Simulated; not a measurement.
# Na2Fe2Mn2, r2SCAN: a self-consistent calculation at fixed positions

Program: an electronic-structure code (development build), plane waves with its own PAW datasets. The cell is a known structure type with other elements put in, then strained and with its atoms displaced. It was generated, and needn't be a real material.

## Input

Lengths are in Å, energies in eV and positions fractional. Keys for the starting density, mixing and convergence are left out.

```yaml
crystal:
  lattice:
    - [3.776654, -0.009702, -0.004141]
    - [-0.009702, 3.766695, 0.000264]
    - [-0.007264, 0.000464, 6.618551]
  atoms:
    - { symbol: Na, position: [0.959115, 0.551671, 0.668212] }
    - { symbol: Na, position: [0.516739, 0.019446, 0.330822] }
    - { symbol: Fe, position: [0.969172, 0.492583, 0.200201] }
    - { symbol: Fe, position: [0.476544, 0.040591, 0.804847] }
    - { symbol: Mn, position: [0.989088, 0.01329, 0.999971] }
    - { symbol: Mn, position: [0.559456, 0.533693, 0.994986] }
kpoints:
  mp_grid: { grid: [5, 5, 3], shift: [0.5, 0.5, 0.0] }
magnetization:
  spin_polarized: false
scf:
  occupations: { method: fermi_dirac }
  lower_state_search: "off"
hamiltonian:
  pseudopotentials: { kind: paw }
  xc: r2scan
basis:
  ecutwfc: 500
```

## Result

- Free energy: -19749.5335 eV per cell, -3291.5889 eV per atom (its zero depends on the PAW datasets)
- Energy extrapolated to zero smearing: -19749.3745 eV per cell
- Valence electrons: 80
- k-points at the start of the run: 38
- Spin: not polarised

Electrons near each atom are the smooth valence density's integral over a sphere (radii in Å: Na 1.40, Fe 1.40, Mn 1.40). The spheres may overlap, only waves up to 11 Å⁻¹ are summed, and the values aren't ionic charges.

| Atom | Electrons |
|---|---|
| Na 1 | 8.54 |
| Na 2 | 8.53 |
| Fe 3 | 16.08 |
| Fe 4 | 16.00 |
| Mn 5 | 15.03 |
| Mn 6 | 15.16 |

Long-wave Fourier components of the smooth valence density, as its integral over the cell times exp(-iG·r), in electrons:

| h k l | d, Å | Re | Im |
|---|---|---|---|
| 0 0 1 | 6.619 | 29.1 | 0.27 |
| 1 0 0 | 3.777 | 0.48 | 8.37 |
| 0 1 0 | 3.767 | 0.15 | -0.90 |
| 0 0 2 | 3.309 | -4.35 | 1.24 |
| 1 0 -1 | 3.283 | -2.45 | 14.5 |
| 1 0 1 | 3.277 | 3.29 | -7.16 |
| 0 1 1 | 3.274 | -0.09 | 9.80 |
| 0 1 -1 | 3.273 | 0.75 | -10.7 |
| 1 -1 0 | 2.674 | -12.9 | -9.44 |
| 1 1 0 | 2.660 | -15.7 | -5.05 |
| 1 0 -2 | 2.492 | -2.19 | 25.6 |
| 0 1 2 | 2.486 | 4.19 | 24.8 |
| 1 0 2 | 2.486 | 3.09 | -20.8 |
| 0 1 -2 | 2.486 | -2.93 | -19.1 |

This state isn't known to be the ground state.
